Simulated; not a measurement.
# KCrO6Cs2, PBE: a self-consistent calculation at fixed positions

Program: an electronic-structure code (development build), plane waves with its own PAW datasets. The cell is a known structure type with other elements put in, at an estimated volume. It was generated, and needn't be a real material.

## Input

Lengths are in Å, energies in eV and positions fractional. Keys for the starting density, mixing and convergence are left out.

```yaml
crystal:
  lattice:
    - [0.0, 4.366291, 4.366291]
    - [4.366291, 0.0, 4.366291]
    - [4.366291, 4.366291, 0.0]
  atoms:
    - { symbol: K, position: [0.5, 0.5, 0.5] }
    - { symbol: Cr, position: [0.0, 0.0, 0.0] }
    - { symbol: O, position: [0.785, 0.215, 0.215] }
    - { symbol: O, position: [0.215, 0.785, 0.215] }
    - { symbol: O, position: [0.215, 0.785, 0.785] }
    - { symbol: O, position: [0.785, 0.215, 0.785] }
    - { symbol: O, position: [0.215, 0.215, 0.785] }
    - { symbol: O, position: [0.785, 0.785, 0.215] }
    - { symbol: Cs, position: [0.25, 0.25, 0.25] }
    - { symbol: Cs, position: [0.75, 0.75, 0.75] }
kpoints:
  mp_grid: { grid: [4, 4, 4], shift: [0.0, 0.0, 0.0] }
magnetization:
  spin_polarized: false
scf:
  occupations: { method: fermi_dirac }
  lower_state_search: "off"
hamiltonian:
  pseudopotentials: { kind: paw }
  xc: pbe
basis:
  ecutwfc: 420
```

## Result

- Free energy: -19657.2894 eV per cell, -1965.7289 eV per atom (its zero depends on the PAW datasets)
- Energy extrapolated to zero smearing: -19657.0446 eV per cell
- Valence electrons: 77
- k-points at the start of the run: 8
- Spin: not polarised

Electrons near each atom are the smooth valence density's integral over a sphere (radii in Å: K 1.40, Cr 1.40, O 0.95, Cs 1.40). The spheres may overlap, only waves up to 11 Å⁻¹ are summed, and the values aren't ionic charges.

| Atom | Electrons |
|---|---|
| K 1 | 8.01 |
| Cr 2 | 14.98 |
| O 3 | 5.48 |
| O 4 | 5.48 |
| O 5 | 5.48 |
| O 6 | 5.48 |
| O 7 | 5.48 |
| O 8 | 5.48 |
| Cs 9 | 6.72 |
| Cs 10 | 6.72 |

Long-wave Fourier components of the smooth valence density, as its integral over the cell times exp(-iG·r), in electrons:

| h k l | d, Å | Re | Im |
|---|---|---|---|
| 0 0 1 | 5.042 | 11.7 | 0.00 |
| 0 1 0 | 5.042 | 11.7 | 0.00 |
| 1 0 0 | 5.042 | 11.7 | 0.00 |
| 1 1 1 | 5.042 | 11.7 | 0.00 |
| 0 1 1 | 4.366 | 18.8 | 0.00 |
| 1 0 1 | 4.366 | 18.8 | 0.00 |
| 1 1 0 | 4.366 | 18.8 | 0.00 |
| 0 1 -1 | 3.087 | 13.5 | 0.00 |
| 1 0 -1 | 3.087 | 13.5 | 0.00 |
| 1 1 2 | 3.087 | 13.5 | 0.00 |
| 1 2 1 | 3.087 | 13.5 | 0.00 |
| 1 -1 0 | 3.087 | 13.5 | 0.00 |
| 2 1 1 | 3.087 | 13.5 | 0.00 |
| 0 1 2 | 2.633 | 2.44 | 0.00 |

This state isn't known to be the ground state.
